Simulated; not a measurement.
# Ir4Si4, a composed functional: a self-consistent calculation at fixed positions

Program: an electronic-structure code (development build), plane waves with its own PAW datasets. The cell is a known structure type with other elements put in, at an estimated volume. It was generated, and needn't be a real material.

## Input

Lengths are in Å, energies in eV and positions fractional. Keys for the starting density, mixing and convergence are left out.

```yaml
crystal:
  lattice:
    - [4.6944931, 0.0, 0.0]
    - [0.0, 4.67402959, 0.0]
    - [2.21889511, 0.0, 5.09376034]
  atoms:
    - { symbol: Ir, position: [0.2, 0.8501, 0.1006] }
    - { symbol: Ir, position: [0.3, 0.3501, 0.3994] }
    - { symbol: Ir, position: [0.8, 0.1499, 0.8994] }
    - { symbol: Ir, position: [0.7, 0.6499, 0.6006] }
    - { symbol: Si, position: [0.197, 0.862, 0.606] }
    - { symbol: Si, position: [0.303, 0.362, 0.894] }
    - { symbol: Si, position: [0.803, 0.138, 0.394] }
    - { symbol: Si, position: [0.697, 0.638, 0.106] }
kpoints:
  mp_grid: { grid: [4, 4, 4], shift: [0.0, 0.5, 0.0] }
magnetization:
  spin_polarized: false
scf:
  occupations: { method: fermi_dirac, width: 0.024 }
  lower_state_search: "off"
hamiltonian:
  pseudopotentials: { kind: paw }
  xc: { exchange: r2scan, correlation: pbe }
basis:
  ecutwfc: 500
```

## Result

- Free energy: -50346.9598 eV per cell, -6293.3700 eV per atom (its zero depends on the PAW datasets)
- Energy extrapolated to zero smearing: -50346.9598 eV per cell
- Valence electrons: 84
- k-points at the start of the run: 20
- Spin: not polarised

Electrons near each atom are the smooth valence density's integral over a sphere (radii in Å: Ir 1.40, Si 1.40). The spheres may overlap, only waves up to 11 Å⁻¹ are summed, and the values aren't ionic charges.

| Atom | Electrons |
|---|---|
| Ir 1 | 16.26 |
| Ir 2 | 16.26 |
| Ir 3 | 16.26 |
| Ir 4 | 16.26 |
| Si 5 | 3.79 |
| Si 6 | 3.79 |
| Si 7 | 3.79 |
| Si 8 | 3.79 |

Long-wave Fourier components of the smooth valence density, as the integral over the cell of the density times exp(-iG·r), in electrons:

| h k l | d, Å | Re | Im |
|---|---|---|---|
| 1 0 1 | 4.222 | -13.4 | 0.00 |
| 0 1 1 | 3.444 | 18.4 | 0.00 |
| 0 1 -1 | 3.444 | 18.4 | 0.00 |
| 1 1 0 | 3.166 | 8.74 | 0.00 |
| 1 -1 0 | 3.166 | 8.74 | 0.00 |
| 1 1 1 | 3.133 | 28.7 | 0.00 |
| 1 -1 1 | 3.133 | -28.7 | 0.00 |
| 1 0 -1 | 2.785 | 27.4 | 0.00 |
| 0 0 2 | 2.547 | 10.5 | 0.00 |
| 1 1 -1 | 2.392 | 13.8 | 0.00 |
| 1 -1 -1 | 2.392 | -13.8 | 0.00 |
| 1 1 2 | 2.350 | -15.0 | 0.00 |
| 1 -1 2 | 2.350 | -15.0 | 0.00 |
| 0 2 0 | 2.337 | -9.23 | 0.00 |

This state isn't known to be the ground state.
